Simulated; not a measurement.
# Ni2Se2, r2SCAN: a self-consistent calculation at fixed positions

Program: an electronic-structure code (development build), plane waves with its own PAW datasets. The cell is a known structure type with other elements put in, at an estimated volume. It was generated, and needn't be a real material.

## Input

Lengths are in Å, energies in eV and positions fractional. Keys for the starting density, mixing and convergence are left out.

```yaml
crystal:
  lattice:
    - [5.2364358, 2.6182179, 2.6182179]
    - [2.6182179, 5.2364358, 2.6182179]
    - [2.6182179, 2.6182179, 5.2364358]
  atoms:
    - { symbol: Ni, position: [0.0, 0.0, 0.0], spin: 2.0 }
    - { symbol: Ni, position: [0.5, 0.5, 0.5], spin: -2.0 }
    - { symbol: Se, position: [0.25, 0.25, 0.25] }
    - { symbol: Se, position: [0.75, 0.75, 0.75] }
kpoints:
  mp_grid: { grid: [6, 6, 6], shift: [0.0, 0.0, 0.0] }
magnetization:
  spin_polarized: true
scf:
  occupations: { method: fermi_dirac, width: 0.0209 }
hamiltonian:
  pseudopotentials: { kind: paw }
  xc: r2scan
basis:
  ecutwfc: 500
```

## Result

- Free energy: -22647.8232 eV per cell, -5661.9558 eV per atom (its zero depends on the PAW datasets)
- Energy extrapolated to zero smearing: -22647.8231 eV per cell
- Valence electrons: 68
- k-points at the start of the run: 32
- Spin: collinear
- Total spin moment of the cell: about 0.0 μB

Electrons near each atom are the smooth valence density's integral over a sphere (radii in Å: Ni 1.38, Se 1.40). The spheres may overlap, only waves up to 11 Å⁻¹ are summed, and the values aren't ionic charges. The spin moments are the program's own, from other spheres that don't overlap.

| Atom | Electrons | Spin moment, μB |
|---|---|---|
| Ni 1 | 17.29 | 1.28 |
| Ni 2 | 17.29 | -1.28 |
| Se 3 | 15.19 | 0.00 |
| Se 4 | 15.19 | 0.00 |

Long-wave Fourier components of the smooth valence density, as the integral over the cell of the density times exp(-iG·r), in electrons:

| h k l | d, Å | Re | Im |
|---|---|---|---|
| 0 1 1 | 3.023 | 5.22 | 0.00 |
| 1 0 1 | 3.023 | 5.22 | 0.00 |
| 1 1 0 | 3.023 | 5.22 | 0.00 |
| 2 2 2 | 3.023 | 5.23 | 0.00 |
| 1 2 1 | 2.618 | 44.9 | 0.00 |
| 2 1 1 | 2.618 | 44.9 | 0.00 |
| 1 1 2 | 2.618 | 44.9 | 0.00 |
| 1 0 -1 | 1.851 | 34.0 | 0.00 |
| 0 1 -1 | 1.851 | 34.0 | 0.00 |
| 1 -1 0 | 1.851 | 34.0 | 0.00 |
| 2 3 3 | 1.851 | 34.0 | 0.00 |
| 3 2 3 | 1.851 | 34.0 | 0.00 |
| 3 3 2 | 1.851 | 34.0 | 0.00 |
| 0 0 2 | 1.579 | 4.85 | 0.00 |

This state isn't known to be the ground state.
